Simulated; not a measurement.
# Ge2Au2Dy2, r2SCAN +U: a self-consistent calculation at fixed positions

Program: an electronic-structure code (development build), plane waves with its own PAW datasets. The cell matches entry 1510120 of the Crystallography Open Database, at 1.011 times its volume per atom.

## Input

Lengths are in Å, energies in eV and positions fractional. Keys for the starting density, mixing and convergence are left out.

```yaml
crystal:
  lattice:
    - [4.42758374, 0.0, 0.0]
    - [-2.21379187, 3.83440195, 0.0]
    - [0.0, 0.0, 7.31439645]
  atoms:
    - { symbol: Ge, position: [0.3333, 0.6667, 0.48] }
    - { symbol: Ge, position: [0.6666, 0.3333, 0.98] }
    - { symbol: Au, position: [0.3333, 0.6667, 0.046] }
    - { symbol: Au, position: [0.6666, 0.3333, 0.546] }
    - { symbol: Dy, position: [0.0, 0.0, 0.0] }
    - { symbol: Dy, position: [0.0, 0.0, 0.5] }
kpoints:
  mp_grid: { grid: [5, 5, 3], shift: [0.0, 0.0, 0.0] }
magnetization:
  spin_polarized: true
scf:
  occupations: { method: fermi_dirac }
hamiltonian:
  pseudopotentials: { kind: paw }
  xc: r2scan
  hubbard:
    projectors: all-electron-ortho-atomic
    sites: [{ species: Dy, l: f, u_eff: 6.5 }]
basis:
  ecutwfc: 500
```

## Result

- Free energy: -56164.8178 eV per cell, -9360.8030 eV per atom (its zero depends on the PAW datasets)
- Energy extrapolated to zero smearing: -56164.7791 eV per cell
- Valence electrons: 106
- k-points at the start of the run: 24
- Spin: collinear
- Total spin moment of the cell: about 10.6 μB

Electrons near each atom are the smooth valence density's integral over a sphere (radii in Å: Ge 1.40, Au 1.40, Dy 1.40). The spheres may overlap, only waves up to 11 Å⁻¹ are summed, and the values aren't ionic charges. The spin moments are the program's own, from other spheres that don't overlap.

| Atom | Electrons | Spin moment, μB |
|---|---|---|
| Ge 1 | 13.42 | -0.05 |
| Ge 2 | 13.42 | -0.05 |
| Au 3 | 18.34 | -0.03 |
| Au 4 | 18.34 | -0.03 |
| Dy 5 | 18.35 | 5.10 |
| Dy 6 | 18.35 | 5.10 |

Long-wave Fourier components of the smooth valence density, as its integral over the cell times exp(-iG·r), in electrons:

| h k l | d, Å | Re | Im |
|---|---|---|---|
| 0 1 0 | 3.834 | 4.04 | 0.00 |
| 1 0 0 | 3.834 | 4.03 | -0.01 |
| 1 -1 0 | 3.834 | 4.03 | -0.01 |
| 0 0 2 | 3.657 | 72.2 | -9.50 |
| 0 1 1 | 3.396 | 8.61 | 3.68 |
| 0 1 -1 | 3.396 | -8.61 | 3.68 |
| 1 0 1 | 3.396 | -8.61 | -3.68 |
| 1 0 -1 | 3.396 | 8.61 | -3.68 |
| 1 -1 1 | 3.396 | 8.61 | 3.68 |
| 1 -1 -1 | 3.396 | -8.61 | 3.68 |
| 0 1 2 | 2.647 | 5.50 | 3.36 |
| 0 1 -2 | 2.647 | 5.50 | -3.36 |
| 1 0 2 | 2.647 | 5.49 | 3.36 |
| 1 0 -2 | 2.647 | 5.49 | -3.37 |

This state isn't known to be the ground state. An open f shell has many self-consistent states, and a run often ends in a higher one.
